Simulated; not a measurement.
# Pr2Fe2O2P2, r2SCAN: a self-consistent calculation at fixed positions

Program: an electronic-structure code (development build), plane waves with its own PAW datasets. The cell is a known structure type with other elements put in, at an estimated volume. It was generated, and needn't be a real material.

## Input

Lengths are in Å, energies in eV and positions fractional. Keys for the starting density, mixing and convergence are left out.

```yaml
crystal:
  lattice:
    - [3.919597, 0.0, 0.0]
    - [0.0, 3.919597, 0.0]
    - [0.0, 0.0, 8.453937]
  atoms:
    - { symbol: Pr, position: [0.25, 0.25, 0.1399] }
    - { symbol: Pr, position: [0.75, 0.75, 0.8601] }
    - { symbol: Fe, position: [0.75, 0.25, 0.5] }
    - { symbol: Fe, position: [0.25, 0.75, 0.5] }
    - { symbol: O, position: [0.75, 0.25, 0.0] }
    - { symbol: O, position: [0.25, 0.75, 0.0] }
    - { symbol: P, position: [0.25, 0.25, 0.6565] }
    - { symbol: P, position: [0.75, 0.75, 0.3435] }
kpoints:
  mp_grid: { grid: [5, 5, 2], shift: [0.5, 0.5, 0.5] }
magnetization:
  spin_polarized: false
scf:
  occupations: { method: gaussian, width: 0.0197 }
  lower_state_search: standard
hamiltonian:
  pseudopotentials: { kind: paw }
  xc: r2scan
basis:
  ecutwfc: 500
```

## Result

- Free energy: -25531.6187 eV per cell, -3191.4523 eV per atom (its zero depends on the PAW datasets)
- Energy extrapolated to zero smearing: -25531.6167 eV per cell
- Valence electrons: 80
- k-points at the start of the run: 25 (the crystal's symmetry wasn't imposed)
- Spin: not polarised

Electrons near each atom are the smooth valence density's integral over a sphere (radii in Å: Pr 1.40, Fe 1.40, O 0.95, P 1.39). The spheres may overlap, only waves up to 11 Å⁻¹ are summed, and the values aren't ionic charges.

| Atom | Electrons |
|---|---|
| Pr 1 | 10.49 |
| Pr 2 | 10.49 |
| Fe 3 | 15.85 |
| Fe 4 | 15.85 |
| O 5 | 5.77 |
| O 6 | 5.77 |
| P 7 | 4.71 |
| P 8 | 4.71 |

Long-wave Fourier components of the smooth valence density, as its integral over the cell times exp(-iG·r), in electrons:

| h k l | d, Å | Re | Im |
|---|---|---|---|
| 0 0 1 | 8.454 | -9.24 | 0.00 |
| 0 0 2 | 4.227 | 31.9 | 0.00 |
| 0 1 1 | 3.556 | -6.55 | 0.00 |
| 0 1 -1 | 3.556 | 6.53 | 0.00 |
| 1 0 1 | 3.556 | -6.55 | 0.00 |
| 1 0 -1 | 3.556 | 6.53 | 0.00 |
| 0 1 2 | 2.874 | -13.2 | 0.00 |
| 0 1 -2 | 2.874 | 13.2 | 0.00 |
| 1 0 2 | 2.874 | -13.2 | 0.00 |
| 1 0 -2 | 2.874 | 13.2 | 0.00 |
| 0 0 3 | 2.818 | -19.2 | 0.00 |
| 1 1 0 | 2.772 | 17.6 | 0.00 |
| 1 -1 0 | 2.772 | -17.6 | 0.00 |
| 1 1 1 | 2.634 | -17.2 | 0.00 |

This state isn't known to be the ground state.
